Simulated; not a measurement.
# IrSb, r2SCAN: a self-consistent calculation at fixed positions

Program: an electronic-structure code (development build), plane waves with its own PAW datasets. The cell is a known structure type with other elements put in, at an estimated volume. It was generated, and needn't be a real material.

## Input

Lengths are in Å, energies in eV and positions fractional. Keys for the starting density, mixing and convergence are left out.

```yaml
crystal:
  lattice:
    - [0.0, 2.938386, 2.938386]
    - [2.938386, 0.0, 2.938386]
    - [2.938386, 2.938386, 0.0]
  atoms:
    - { symbol: Ir, position: [0.0, 0.0, 0.0] }
    - { symbol: Sb, position: [0.25, 0.25, 0.25] }
kpoints:
  mp_grid: { grid: [5, 5, 5], shift: [0.0, 0.0, 0.0] }
magnetization:
  spin_polarized: false
scf:
  occupations: { method: fermi_dirac }
  lower_state_search: "off"
hamiltonian:
  pseudopotentials: { kind: paw }
  xc: r2scan
basis:
  ecutwfc: 500
```

## Result

- Free energy: -18447.5000 eV per cell, -9223.7500 eV per atom (its zero depends on the PAW datasets)
- Energy extrapolated to zero smearing: -18447.4816 eV per cell
- Valence electrons: 32
- k-points at the start of the run: 10
- Spin: not polarised

Electrons near each atom are the smooth valence density's integral over a sphere (radii in Å: Ir 1.40, Sb 1.40). The spheres may overlap, only waves up to 11 Å⁻¹ are summed, and the values aren't ionic charges.

| Atom | Electrons |
|---|---|
| Ir 1 | 16.13 |
| Sb 2 | 13.35 |

Long-wave Fourier components of the smooth valence density, as the integral over the cell of the density times exp(-iG·r), in electrons:

| h k l | d, Å | Re | Im |
|---|---|---|---|
| 0 0 1 | 3.393 | 11.1 | -9.68 |
| 0 1 0 | 3.393 | 11.1 | -9.68 |
| 1 0 0 | 3.393 | 11.1 | -9.68 |
| 1 1 1 | 3.393 | 11.1 | 9.68 |
| 0 1 1 | 2.938 | 1.09 | 0.00 |
| 1 0 1 | 2.938 | 1.09 | 0.00 |
| 1 1 0 | 2.938 | 1.09 | 0.00 |
| 0 1 -1 | 2.078 | 12.3 | 0.00 |
| 1 0 -1 | 2.078 | 12.3 | 0.00 |
| 1 1 2 | 2.078 | 12.3 | 0.00 |
| 1 2 1 | 2.078 | 12.3 | 0.00 |
| 1 -1 0 | 2.078 | 12.3 | 0.00 |
| 2 1 1 | 2.078 | 12.3 | 0.00 |
| 0 1 2 | 1.772 | 4.43 | 4.96 |

This state isn't known to be the ground state.
